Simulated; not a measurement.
# V4O10, r2SCAN: a self-consistent calculation at fixed positions

Program: an electronic-structure code (development build), plane waves with its own PAW datasets. The cell is strained, with displaced atoms. It was generated, and needn't be a real material.

## Input

Lengths are in Å, energies in eV and positions fractional. Keys for the starting density, mixing and convergence are left out.

```yaml
crystal:
  lattice:
    - [11.54176823, -0.0333213, -0.00278179]
    - [-0.01030755, 3.56101541, 0.00377129]
    - [-0.00105618, 0.00462884, 4.40989269]
  atoms:
    - { symbol: V, position: [0.59628042, 0.26618451, 0.10431971] }
    - { symbol: V, position: [0.89347133, 0.2555033, 0.12132371] }
    - { symbol: V, position: [0.10167337, 0.79379467, 0.88067798] }
    - { symbol: V, position: [0.40155365, 0.73721697, 0.86517418] }
    - { symbol: O, position: [0.42930493, 0.24656121, 0.98745604] }
    - { symbol: O, position: [0.07095672, 0.2878566, 0.99453609] }
    - { symbol: O, position: [0.92414707, 0.74967098, 0.01451003] }
    - { symbol: O, position: [0.56881368, 0.72377824, 0.01720179] }
    - { symbol: O, position: [0.61250403, 0.2595804, 0.48894925] }
    - { symbol: O, position: [0.89444289, 0.2392904, 0.4505905] }
    - { symbol: O, position: [0.10569663, 0.71836694, 0.56188877] }
    - { symbol: O, position: [0.40495656, 0.77182447, 0.55717275] }
    - { symbol: O, position: [0.74163742, 0.25129138, 0.01206326] }
    - { symbol: O, position: [0.25574847, 0.75945907, 0.00307799] }
kpoints:
  mp_grid: { grid: [2, 5, 4], shift: [0.5, 0.5, 0.5] }
magnetization:
  spin_polarized: false
scf:
  occupations: { method: fermi_dirac }
  lower_state_search: "off"
hamiltonian:
  pseudopotentials: { kind: paw }
  xc: r2scan
basis:
  ecutwfc: 500
```

## Result

- Free energy: -17358.8648 eV per cell, -1239.9189 eV per atom (its zero depends on the PAW datasets)
- Energy extrapolated to zero smearing: -17358.8648 eV per cell
- Valence electrons: 112
- k-points at the start of the run: 20
- Spin: not polarised

Electrons near each atom are the smooth valence density's integral over a sphere (radii in Å: V 1.40, O 0.95). The spheres may overlap, only waves up to 11 Å⁻¹ are summed, and the values aren't ionic charges.

| Atom | Electrons |
|---|---|
| V 1 | 14.30 |
| V 2 | 14.85 |
| V 3 | 14.84 |
| V 4 | 15.52 |
| O 5 | 5.81 |
| O 6 | 5.77 |
| O 7 | 5.78 |
| O 8 | 5.85 |
| O 9 | 5.59 |
| O 10 | 5.97 |
| O 11 | 6.03 |
| O 12 | 6.25 |
| O 13 | 5.78 |
| O 14 | 5.72 |

Long-wave Fourier components of the smooth valence density, as its integral over the cell times exp(-iG·r), in electrons:

| h k l | d, Å | Re | Im |
|---|---|---|---|
| 1 0 0 | 11.542 | -1.38 | 0.80 |
| 2 0 0 | 5.771 | 21.5 | -0.01 |
| 0 0 1 | 4.410 | 40.8 | 2.18 |
| 1 0 -1 | 4.120 | -20.6 | 1.98 |
| 1 0 1 | 4.119 | 19.5 | -2.06 |
| 3 0 0 | 3.847 | -1.90 | -0.75 |
| 0 1 0 | 3.561 | -1.43 | -0.38 |
| 2 0 -1 | 3.505 | 4.14 | -1.83 |
| 2 0 1 | 3.503 | 7.06 | 1.14 |
| 1 -1 0 | 3.408 | -31.6 | -1.50 |
| 1 1 0 | 3.397 | 35.1 | -1.92 |
| 2 -1 0 | 3.038 | -0.44 | 0.30 |
| 2 1 0 | 3.023 | -2.07 | 2.20 |
| 3 0 -1 | 2.900 | -26.9 | -0.05 |

This state isn't known to be the ground state.
